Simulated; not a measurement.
# TbBPd3, r2SCAN: a self-consistent calculation at fixed positions

Program: an electronic-structure code (development build), plane waves with its own PAW datasets. The cell is a slab in vacuum. It was generated, and needn't be a real material.

## Input

Lengths are in Å, energies in eV and positions fractional. Keys for the starting density, mixing and convergence are left out.

```yaml
crystal:
  lattice:
    - [4.202472, 0.0, 0.0]
    - [0.081591, -4.231055, 0.0]
    - [0.0, 0.0, 19.04154864]
  atoms:
    - { symbol: Tb, position: [0.988321, 0.010331, 0.45249391] }
    - { symbol: B, position: [0.47185, 0.44363, 0.54569938] }
    - { symbol: Pd, position: [0.479424, 0.018187, 0.55360774] }
    - { symbol: Pd, position: [0.964208, 0.474808, 0.54623586] }
    - { symbol: Pd, position: [0.471795, 0.516859, 0.44639226] }
kpoints:
  mp_grid: { grid: [4, 4, 1], shift: [0.0, 0.5, 0.0] }
magnetization:
  spin_polarized: false
scf:
  occupations: { method: fermi_dirac }
hamiltonian:
  pseudopotentials: { kind: paw }
  xc: r2scan
efield:
  axis: 3
  dipole_correction: true
basis:
  ecutwfc: 500
```

## Result

- Free energy: -31064.6522 eV per cell, -6212.9304 eV per atom (its zero depends on the PAW datasets)
- Energy extrapolated to zero smearing: -31064.5778 eV per cell
- Valence electrons: 76
- k-points at the start of the run: 8
- Spin: not polarised

Electrons near each atom are the smooth valence density's integral over a sphere (radii in Å: Tb 1.40, B 1.15, Pd 1.40). The spheres may overlap, only waves up to 11 Å⁻¹ are summed, and the values aren't ionic charges.

| Atom | Electrons |
|---|---|
| Tb 1 | 16.89 |
| B 2 | 3.57 |
| Pd 3 | 17.60 |
| Pd 4 | 17.56 |
| Pd 5 | 17.57 |

Long-wave Fourier components of the smooth valence density, as its integral over the cell times exp(-iG·r), in electrons:

| h k l | d, Å | Re | Im |
|---|---|---|---|
| 0 0 1 | 19.041 | -71.3 | 0.46 |
| 0 0 2 | 9.521 | 58.2 | -0.94 |
| 0 0 3 | 6.347 | -39.7 | 1.35 |
| 0 0 4 | 4.760 | 19.2 | -1.61 |
| 0 1 0 | 4.231 | -1.89 | -4.09 |
| 1 0 0 | 4.202 | -2.08 | -0.49 |
| 0 1 1 | 4.130 | 3.39 | 4.58 |
| 0 1 -1 | 4.130 | 0.17 | 3.14 |
| 1 0 1 | 4.103 | 0.84 | -0.26 |
| 1 0 -1 | 4.103 | 2.31 | 1.07 |
| 0 1 2 | 3.866 | -4.45 | -4.32 |
| 0 1 -2 | 3.866 | 1.45 | -2.13 |
| 1 0 2 | 3.844 | 1.14 | 1.07 |
| 1 0 -2 | 3.844 | -1.59 | -1.38 |

This state isn't known to be the ground state.
